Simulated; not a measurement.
# SbO4, r2SCAN: a self-consistent calculation at fixed positions

Program: an electronic-structure code (development build), plane waves with its own PAW datasets. The system is an isolated atom, molecule or cluster in a periodic box.

## Input

Lengths are in Å, energies in eV and positions fractional. Keys for the starting density, mixing and convergence are left out.

```yaml
crystal:
  lattice:
    - [13.512919, 0.0, 0.0]
    - [0.0, 13.689033, 0.0]
    - [0.0, 0.0, 13.57953]
  atoms:
    - { symbol: Sb, position: [0.467653375, 0.511694079, 0.511949536] }
    - { symbol: O, position: [0.406567235, 0.534195454, 0.404572926] }
    - { symbol: O, position: [0.445421499, 0.598663397, 0.595427074] }
    - { symbol: O, position: [0.593432765, 0.505138027, 0.489945596] }
    - { symbol: O, position: [0.431671239, 0.401336603, 0.55458939] }
kpoints:
  mp_grid: { grid: [1, 1, 1], shift: [0.0, 0.0, 0.0] }
magnetization:
  spin_polarized: true
scf:
  occupations: { method: fermi_dirac }
hamiltonian:
  pseudopotentials: { kind: paw }
  xc: r2scan
basis:
  ecutwfc: 500
```

## Result

- Free energy: -8757.5040 eV per cell, -1751.5008 eV per atom (its zero depends on the PAW datasets)
- Energy extrapolated to zero smearing: -8757.4968 eV per cell
- Valence electrons: 39
- k-points at the start of the run: 1
- Spin: collinear
- Total spin moment of the cell: about 3.0 μB

Electrons near each atom are the smooth valence density's integral over a sphere (radii in Å: Sb 1.40, O 0.95). The spheres may overlap, only waves up to 11 Å⁻¹ are summed, and the values aren't ionic charges. The spin moments are the program's own, from other spheres that don't overlap.

| Atom | Electrons | Spin moment, μB |
|---|---|---|
| Sb 1 | 16.05 | 0.02 |
| O 2 | 5.64 | 0.62 |
| O 3 | 5.70 | 0.56 |
| O 4 | 5.61 | 0.65 |
| O 5 | 5.70 | 0.53 |

Long-wave Fourier components of the smooth valence density, as its integral over the cell times exp(-iG·r), in electrons:

| h k l | d, Å | Re | Im |
|---|---|---|---|
| 0 1 0 | 13.689 | -35.7 | 2.44 |
| 0 0 1 | 13.579 | -35.6 | 2.75 |
| 1 0 0 | 13.513 | -34.9 | -7.40 |
| 0 1 1 | 9.641 | 32.5 | -3.47 |
| 0 1 -1 | 9.641 | 32.8 | -0.02 |
| 1 1 0 | 9.617 | 32.4 | 4.07 |
| 1 -1 0 | 9.617 | 31.4 | 8.53 |
| 1 0 1 | 9.579 | 32.4 | 3.23 |
| 1 0 -1 | 9.579 | 31.3 | 9.07 |
| 1 1 1 | 7.848 | -29.5 | -1.82 |
| 1 1 -1 | 7.848 | -29.6 | -5.36 |
| 1 -1 1 | 7.848 | -29.4 | -4.62 |
| 1 -1 -1 | 7.848 | -28.6 | -8.99 |
| 0 2 0 | 6.845 | 27.3 | -4.56 |

This state isn't known to be the ground state.
